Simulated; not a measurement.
# Ba2Re2O6, r2SCAN: a self-consistent calculation at fixed positions

Program: an electronic-structure code (development build), plane waves with its own PAW datasets. The cell is a known structure type with other elements put in, then strained and with its atoms displaced. It was generated, and needn't be a real material.

## Input

Lengths are in Å, energies in eV and positions fractional. Keys for the starting density, mixing and convergence are left out.

```yaml
crystal:
  lattice:
    - [2.924098, 2.864929, 4.138986]
    - [3.065059, -3.004685, 4.137835]
    - [2.868951, 2.862509, -4.074748]
  atoms:
    - { symbol: Ba, position: [0.256617, 0.500519, 0.248662] }
    - { symbol: Ba, position: [0.749949, 0.512929, 0.754168] }
    - { symbol: Re, position: [0.031384, 0.972937, 0.998311] }
    - { symbol: Re, position: [0.482632, 0.016864, 0.527518] }
    - { symbol: O, position: [0.278122, 0.056141, 0.792309] }
    - { symbol: O, position: [0.766207, 0.898215, 0.164205] }
    - { symbol: O, position: [0.229939, 0.020612, 0.297071] }
    - { symbol: O, position: [0.266082, 0.490342, 0.663116] }
    - { symbol: O, position: [0.786333, 0.003417, 0.671832] }
    - { symbol: O, position: [0.740827, 0.506867, 0.311537] }
kpoints:
  mp_grid: { grid: [4, 4, 4], shift: [0.5, 0.0, 0.0] }
magnetization:
  spin_polarized: false
scf:
  occupations: { method: fermi_dirac }
  lower_state_search: "off"
hamiltonian:
  pseudopotentials: { kind: paw }
  xc: r2scan
basis:
  ecutwfc: 500
```

## Result

- Free energy: -37105.5778 eV per cell, -3710.5578 eV per atom (its zero depends on the PAW datasets)
- Energy extrapolated to zero smearing: -37105.4977 eV per cell
- Valence electrons: 86
- k-points at the start of the run: 32
- Spin: not polarised

Electrons near each atom are the smooth valence density's integral over a sphere (radii in Å: Ba 1.40, Re 1.40, O 0.95). The spheres may overlap, only waves up to 11 Å⁻¹ are summed, and the values aren't ionic charges.

| Atom | Electrons |
|---|---|
| Ba 1 | 7.44 |
| Ba 2 | 7.46 |
| Re 3 | 13.42 |
| Re 4 | 14.22 |
| O 5 | 5.82 |
| O 6 | 5.68 |
| O 7 | 5.73 |
| O 8 | 5.70 |
| O 9 | 5.71 |
| O 10 | 5.64 |

Long-wave Fourier components of the smooth valence density, as its integral over the cell times exp(-iG·r), in electrons:

| h k l | d, Å | Re | Im |
|---|---|---|---|
| 1 1 0 | 4.847 | -4.01 | -0.48 |
| 1 0 0 | 4.775 | 0.34 | -3.31 |
| 0 1 -1 | 4.770 | 0.05 | 1.41 |
| 0 0 1 | 4.768 | -4.31 | 1.75 |
| 0 1 0 | 4.273 | 19.0 | 1.67 |
| 1 1 -1 | 4.106 | 17.7 | 0.51 |
| 1 0 1 | 4.073 | 18.8 | -2.24 |
| 1 2 -1 | 2.978 | 15.0 | -0.80 |
| 1 1 1 | 2.964 | 11.1 | -1.46 |
| 1 0 -1 | 2.944 | 13.8 | 2.42 |
| 1 -1 1 | 2.932 | 13.5 | -5.15 |
| 2 1 0 | 2.910 | 15.1 | 0.75 |
| 0 1 -2 | 2.873 | 12.5 | 4.89 |
| 1 2 0 | 2.575 | -5.63 | 0.58 |

This state isn't known to be the ground state.
